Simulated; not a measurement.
# BrNC7H4, a composed functional: a self-consistent calculation at fixed positions

Program: an electronic-structure code (development build), plane waves with its own PAW datasets. The cell is a known structure type with other elements put in, at an estimated volume, with no exact symmetry. It was generated, and needn't be a real material.

## Input

Lengths are in Å, energies in eV and positions fractional. Keys for the starting density, mixing and convergence are left out.

```yaml
crystal:
  lattice:
    - [4.79056861, 4.24131495, 0.00319652]
    - [4.76128517, -4.20869006, -0.03378835]
    - [0.03577743, -0.01780575, -4.12917188]
  atoms:
    - { symbol: Br, position: [0.265951, 0.276847, 0.991438] }
    - { symbol: "N", position: [0.588592, 0.590598, 0.166176] }
    - { symbol: C, position: [0.085755, 0.075941, 0.780167] }
    - { symbol: C, position: [0.149746, 0.883371, 0.706353] }
    - { symbol: C, position: [0.878901, 0.164512, 0.710629] }
    - { symbol: H, position: [0.310274, 0.82102, 0.786173] }
    - { symbol: H, position: [0.81901, 0.31665, 0.774752] }
    - { symbol: C, position: [0.046044, 0.75014, 0.576147] }
    - { symbol: C, position: [0.748169, 0.041665, 0.541282] }
    - { symbol: H, position: [0.09377, 0.59274, 0.49994] }
    - { symbol: H, position: [0.599934, 0.098018, 0.516327] }
    - { symbol: C, position: [0.827379, 0.816545, 0.455244] }
    - { symbol: C, position: [0.704961, 0.665366, 0.293775] }
kpoints:
  mp_grid: { grid: [3, 3, 4], shift: [0.0, 0.5, 0.5] }
magnetization:
  spin_polarized: false
scf:
  occupations: { method: gaussian, width: 0.1094 }
  lower_state_search: "off"
hamiltonian:
  pseudopotentials: { kind: paw }
  xc: { exchange: r2scan, correlation: pbesol }
basis:
  ecutwfc: 500
```

## Result

- Free energy: -5013.7254 eV per cell, -385.6712 eV per atom (its zero depends on the PAW datasets)
- Energy extrapolated to zero smearing: -5013.7254 eV per cell
- Valence electrons: 44
- k-points at the start of the run: 18
- Spin: not polarised

Electrons near each atom are the smooth valence density's integral over a sphere (radii in Å: Br 1.40, N 1.02, C 1.06, H 0.66). The spheres may overlap, only waves up to 11 Å⁻¹ are summed, and the values aren't ionic charges.

| Atom | Electrons |
|---|---|
| Br 1 | 6.11 |
| N 2 | 5.52 |
| C 3 | 4.63 |
| C 4 | 5.19 |
| C 5 | 4.73 |
| H 6 | 0.86 |
| H 7 | 0.95 |
| C 8 | 4.82 |
| C 9 | 4.60 |
| H 10 | 0.91 |
| H 11 | 1.04 |
| C 12 | 4.41 |
| C 13 | 5.21 |

Long-wave Fourier components of the smooth valence density, as its integral over the cell times exp(-iG·r), in electrons:

| h k l | d, Å | Re | Im |
|---|---|---|---|
| 1 0 0 | 6.351 | 7.16 | 3.44 |
| 0 1 0 | 6.307 | 5.73 | 3.30 |
| 1 1 0 | 4.776 | 3.25 | -0.02 |
| 1 -1 0 | 4.225 | 11.6 | -0.81 |
| 0 0 1 | 4.129 | -4.89 | 5.46 |
| 0 1 1 | 3.478 | -0.43 | 2.70 |
| 1 0 1 | 3.464 | 0.42 | 2.36 |
| 1 0 -1 | 3.459 | -11.8 | -17.2 |
| 0 1 -1 | 3.432 | -11.0 | -16.8 |
| 2 0 0 | 3.175 | -5.15 | -5.61 |
| 0 2 0 | 3.153 | -4.45 | -5.57 |
| 1 1 1 | 3.142 | -3.66 | -0.35 |
| 1 1 -1 | 3.105 | -0.18 | -15.4 |
| 2 1 0 | 2.986 | 3.17 | 3.81 |

This state isn't known to be the ground state.
